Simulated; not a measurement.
# Sn, r2SCAN: a self-consistent calculation at fixed positions

Program: an electronic-structure code (development build), plane waves with its own PAW datasets. The system is an isolated atom, molecule or cluster in a periodic box.

## Input

Lengths are in Å, energies in eV and positions fractional. Keys for the starting density, mixing and convergence are left out.

```yaml
crystal:
  lattice:
    - [8.697295, 0.0, 0.0]
    - [0.0, 8.762587, 0.0]
    - [0.0, 0.0, 11.94422]
  atoms:
    - { symbol: Sn, position: [0.710012, 0.843005, 0.331199] }
kpoints:
  mp_grid: { grid: [1, 1, 1], shift: [0.0, 0.0, 0.0] }
magnetization:
  spin_polarized: false
scf:
  occupations: { method: cold, width: 0.0254 }
  lower_state_search: "off"
hamiltonian:
  pseudopotentials: { kind: paw }
  xc: r2scan
basis:
  ecutwfc: 500
```

## Result

- Free energy: -6034.3169 eV per cell, -6034.3169 eV per atom (its zero depends on the PAW datasets)
- Energy extrapolated to zero smearing: -6034.3084 eV per cell
- Valence electrons: 14
- k-points at the start of the run: 1
- Spin: not polarised

Electrons near each atom are the smooth valence density's integral over a sphere (radii in Å: Sn 1.40). The spheres may overlap, only waves up to 11 Å⁻¹ are summed, and the values aren't ionic charges.

| Atom | Electrons |
|---|---|
| Sn 1 | 11.95 |

Long-wave Fourier components of the smooth valence density, as its integral over the cell times exp(-iG·r), in electrons:

| h k l | d, Å | Re | Im |
|---|---|---|---|
| 0 0 1 | 11.944 | -6.52 | -11.7 |
| 0 1 0 | 8.763 | 7.11 | 10.7 |
| 1 0 0 | 8.697 | -3.20 | 12.5 |
| 0 1 1 | 7.065 | 5.66 | -11.0 |
| 0 1 -1 | 7.065 | -12.3 | 0.92 |
| 1 0 1 | 7.031 | 11.9 | -3.16 |
| 1 0 -1 | 7.031 | -8.92 | -8.51 |
| 1 1 0 | 6.173 | -11.3 | 3.90 |
| 1 -1 0 | 6.173 | 8.00 | 8.85 |
| 0 0 2 | 5.972 | -6.14 | 10.0 |
| 1 1 1 | 5.484 | 8.57 | 7.63 |
| 1 1 -1 | 5.484 | 2.02 | -11.3 |
| 1 -1 1 | 5.484 | 3.67 | -10.9 |
| 1 -1 -1 | 5.484 | -11.2 | 2.56 |

This state isn't known to be the ground state.
